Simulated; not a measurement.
# ZnWO6Sr2, r2SCAN: a self-consistent calculation at fixed positions

Program: an electronic-structure code (development build), plane waves with its own PAW datasets. The cell matches entry 1541623 of the Crystallography Open Database, at 1.024 times its volume per atom.

## Input

Lengths are in Å, energies in eV and positions fractional. Keys for the starting density, mixing and convergence are left out.

```yaml
crystal:
  lattice:
    - [0.0, 4.010251, 4.010251]
    - [4.010251, 0.0, 4.010251]
    - [4.010251, 4.010251, 0.0]
  atoms:
    - { symbol: Zn, position: [0.5, 0.5, 0.5] }
    - { symbol: W, position: [0.0, 0.0, 0.0] }
    - { symbol: O, position: [0.725, 0.275, 0.275] }
    - { symbol: O, position: [0.275, 0.725, 0.275] }
    - { symbol: O, position: [0.275, 0.725, 0.725] }
    - { symbol: O, position: [0.725, 0.275, 0.725] }
    - { symbol: O, position: [0.275, 0.275, 0.725] }
    - { symbol: O, position: [0.725, 0.725, 0.275] }
    - { symbol: Sr, position: [0.25, 0.25, 0.25] }
    - { symbol: Sr, position: [0.75, 0.75, 0.75] }
kpoints:
  mp_grid: { grid: [4, 4, 4], shift: [0.0, 0.0, 0.0] }
magnetization:
  spin_polarized: false
scf:
  occupations: { method: gaussian, width: 0.0415 }
  lower_state_search: "off"
hamiltonian:
  pseudopotentials: { kind: paw }
  xc: r2scan
basis:
  ecutwfc: 500
```

## Result

- Free energy: -24247.8217 eV per cell, -2424.7822 eV per atom (its zero depends on the PAW datasets)
- Energy extrapolated to zero smearing: -24247.8217 eV per cell
- Valence electrons: 82
- k-points at the start of the run: 8
- Spin: not polarised

Electrons near each atom are the smooth valence density's integral over a sphere (radii in Å: Zn 1.40, W 1.40, O 0.95, Sr 1.40). The spheres may overlap, only waves up to 11 Å⁻¹ are summed, and the values aren't ionic charges.

| Atom | Electrons |
|---|---|
| Zn 1 | 14.14 |
| W 2 | 11.89 |
| O 3 | 5.68 |
| O 4 | 5.68 |
| O 5 | 5.68 |
| O 6 | 5.68 |
| O 7 | 5.68 |
| O 8 | 5.68 |
| Sr 9 | 7.97 |
| Sr 10 | 7.97 |

Long-wave Fourier components of the smooth valence density, as its integral over the cell times exp(-iG·r), in electrons:

| h k l | d, Å | Re | Im |
|---|---|---|---|
| 0 0 1 | 4.631 | -5.00 | 0.00 |
| 0 1 0 | 4.631 | -5.00 | 0.00 |
| 1 0 0 | 4.631 | -5.00 | 0.00 |
| 1 1 1 | 4.631 | -5.00 | 0.00 |
| 0 1 1 | 4.010 | 17.3 | 0.00 |
| 1 0 1 | 4.010 | 17.3 | 0.00 |
| 1 1 0 | 4.010 | 17.3 | 0.00 |
| 0 1 -1 | 2.836 | 15.5 | 0.00 |
| 1 0 -1 | 2.836 | 15.5 | 0.00 |
| 1 1 2 | 2.836 | 15.5 | 0.00 |
| 1 -1 0 | 2.836 | 15.5 | 0.00 |
| 1 2 1 | 2.836 | 15.5 | 0.00 |
| 2 1 1 | 2.836 | 15.5 | 0.00 |
| 0 1 2 | 2.418 | -0.95 | 0.00 |

This state isn't known to be the ground state.
